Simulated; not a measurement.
# Pb2Sb2O4Cl2, a composed functional: a self-consistent calculation at fixed positions

Program: an electronic-structure code (development build), plane waves with its own PAW datasets. The cell is a known structure type with other elements put in, at an estimated volume, with no exact symmetry. It was generated, and needn't be a real material.

## Input

Lengths are in Å, energies in eV and positions fractional. Keys for the starting density, mixing and convergence are left out.

```yaml
crystal:
  lattice:
    - [5.6362617, -0.00840334, 0.00890601]
    - [2.82731374, -6.18980537, 0.01261401]
    - [-0.00865968, 0.0072618, -5.54060667]
  atoms:
    - { symbol: Pb, position: [0.384192, 0.239774, 0.748268] }
    - { symbol: Pb, position: [0.615008, 0.761435, 0.246811] }
    - { symbol: Sb, position: [0.085847, 0.840286, 0.753145] }
    - { symbol: Sb, position: [0.908636, 0.161251, 0.250469] }
    - { symbol: O, position: [0.221848, 0.000686, 0.005294] }
    - { symbol: O, position: [0.786232, 0.006178, 0.500837] }
    - { symbol: O, position: [0.788017, 0.999504, 0.999215] }
    - { symbol: O, position: [0.22954, 0.003249, 0.505805] }
    - { symbol: Cl, position: [0.740803, 0.501634, 0.737328] }
    - { symbol: Cl, position: [0.257804, 0.487014, 0.247964] }
kpoints:
  mp_grid: { grid: [4, 3, 3], shift: [0.5, 0.5, 0.0] }
magnetization:
  spin_polarized: false
scf:
  occupations: { method: methfessel_paxton, width: 0.0591 }
  lower_state_search: "off"
hamiltonian:
  pseudopotentials: { kind: paw }
  xc: { exchange: pbe, correlation: none }
basis:
  ecutwfc: 420
```

## Result

- Free energy: -40721.5686 eV per cell, -4072.1569 eV per atom (its zero depends on the PAW datasets)
- Energy extrapolated to zero smearing: -40721.5686 eV per cell
- Valence electrons: 96
- k-points at the start of the run: 18
- Spin: not polarised

Electrons near each atom are the smooth valence density's integral over a sphere (radii in Å: Pb 1.40, Sb 1.40, O 0.95, Cl 1.28). The spheres may overlap, only waves up to 11 Å⁻¹ are summed, and the values aren't ionic charges.

| Atom | Electrons |
|---|---|
| Pb 1 | 11.77 |
| Pb 2 | 11.76 |
| Sb 3 | 13.18 |
| Sb 4 | 13.22 |
| O 5 | 5.69 |
| O 6 | 5.72 |
| O 7 | 5.72 |
| O 8 | 5.67 |
| Cl 9 | 6.20 |
| Cl 10 | 6.20 |

Long-wave Fourier components of the smooth valence density, as its integral over the cell times exp(-iG·r), in electrons:

| h k l | d, Å | Re | Im |
|---|---|---|---|
| 0 1 0 | 6.186 | 25.6 | -0.86 |
| 0 0 1 | 5.541 | -0.08 | 0.06 |
| 1 1 0 | 5.135 | 10.4 | 0.04 |
| 1 0 0 | 5.123 | 7.73 | 0.12 |
| 0 1 -1 | 4.132 | 0.08 | 0.70 |
| 0 1 1 | 4.122 | 0.78 | 0.87 |
| 1 1 -1 | 3.774 | 12.9 | 0.14 |
| 1 0 -1 | 3.765 | -13.4 | -0.50 |
| 1 1 1 | 3.759 | -12.4 | 0.70 |
| 1 0 1 | 3.758 | 14.1 | -0.17 |
| 1 2 0 | 3.333 | 16.6 | -0.30 |
| 1 -1 0 | 3.323 | 14.3 | -0.08 |
| 0 2 0 | 3.093 | 2.60 | 0.17 |
| 1 2 -1 | 2.861 | 34.2 | 0.40 |

This state isn't known to be the ground state.
